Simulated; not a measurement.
# B2Co3U, LDA: a self-consistent calculation at fixed positions

Program: an electronic-structure code (development build), plane waves with its own PAW datasets. The cell is a known structure type with other elements put in, at an estimated volume. It was generated, and needn't be a real material.

## Input

Lengths are in Å, energies in eV and positions fractional. Keys for the starting density, mixing and convergence are left out.

```yaml
crystal:
  lattice:
    - [2.477085, 4.290433, 0.0]
    - [-2.477085, 4.290433, 0.0]
    - [0.0, 0.0, 3.107615]
  atoms:
    - { symbol: B, position: [0.3333, 0.3334, 0.0] }
    - { symbol: B, position: [0.6666, 0.6667, 0.0] }
    - { symbol: Co, position: [0.5, 0.5, 0.5] }
    - { symbol: Co, position: [0.5, 0.0, 0.5] }
    - { symbol: Co, position: [0.0, 0.5, 0.5] }
    - { symbol: U, position: [0.0, 0.0, 0.0] }
kpoints:
  mp_grid: { grid: [4, 4, 6], shift: [0.0, 0.0, 0.0] }
magnetization:
  spin_polarized: false
scf:
  occupations: { method: gaussian, width: 0.1245 }
  lower_state_search: "off"
hamiltonian:
  pseudopotentials: { kind: paw }
  xc: lda
basis:
  ecutwfc: 420
```

## Result

- Free energy: -29204.1183 eV per cell, -4867.3530 eV per atom (its zero depends on the PAW datasets)
- Energy extrapolated to zero smearing: -29204.0778 eV per cell
- Valence electrons: 71
- k-points at the start of the run: 28
- Spin: not polarised

Electrons near each atom are the smooth valence density's integral over a sphere (radii in Å: B 1.15, Co 1.39, U 1.40). The spheres may overlap, only waves up to 11 Å⁻¹ are summed, and the values aren't ionic charges.

| Atom | Electrons |
|---|---|
| B 1 | 2.97 |
| B 2 | 2.97 |
| Co 3 | 17.47 |
| Co 4 | 17.46 |
| Co 5 | 17.46 |
| U 6 | 11.00 |

Long-wave Fourier components of the smooth valence density, as the integral over the cell of the density times exp(-iG·r), in electrons:

| h k l | d, Å | Re | Im |
|---|---|---|---|
| 0 1 0 | 4.290 | -7.98 | 0.00 |
| 1 0 0 | 4.290 | -7.98 | 0.00 |
| 1 1 0 | 4.290 | -7.97 | 0.00 |
| 0 0 1 | 3.108 | -29.9 | 0.00 |
| 0 1 1 | 2.517 | 14.2 | 0.00 |
| 0 1 -1 | 2.517 | 14.2 | 0.00 |
| 1 0 1 | 2.517 | 14.2 | 0.00 |
| 1 0 -1 | 2.517 | 14.2 | 0.00 |
| 1 1 1 | 2.517 | 14.2 | 0.00 |
| 1 1 -1 | 2.517 | 14.2 | 0.00 |
| 1 -1 0 | 2.477 | -5.77 | 0.00 |
| 1 2 0 | 2.477 | -5.77 | 0.00 |
| 2 1 0 | 2.477 | -5.77 | 0.00 |
| 0 2 0 | 2.145 | 32.2 | 0.00 |

This state isn't known to be the ground state. Spin polarisation was switched off, and a magnetic state may lie much lower.
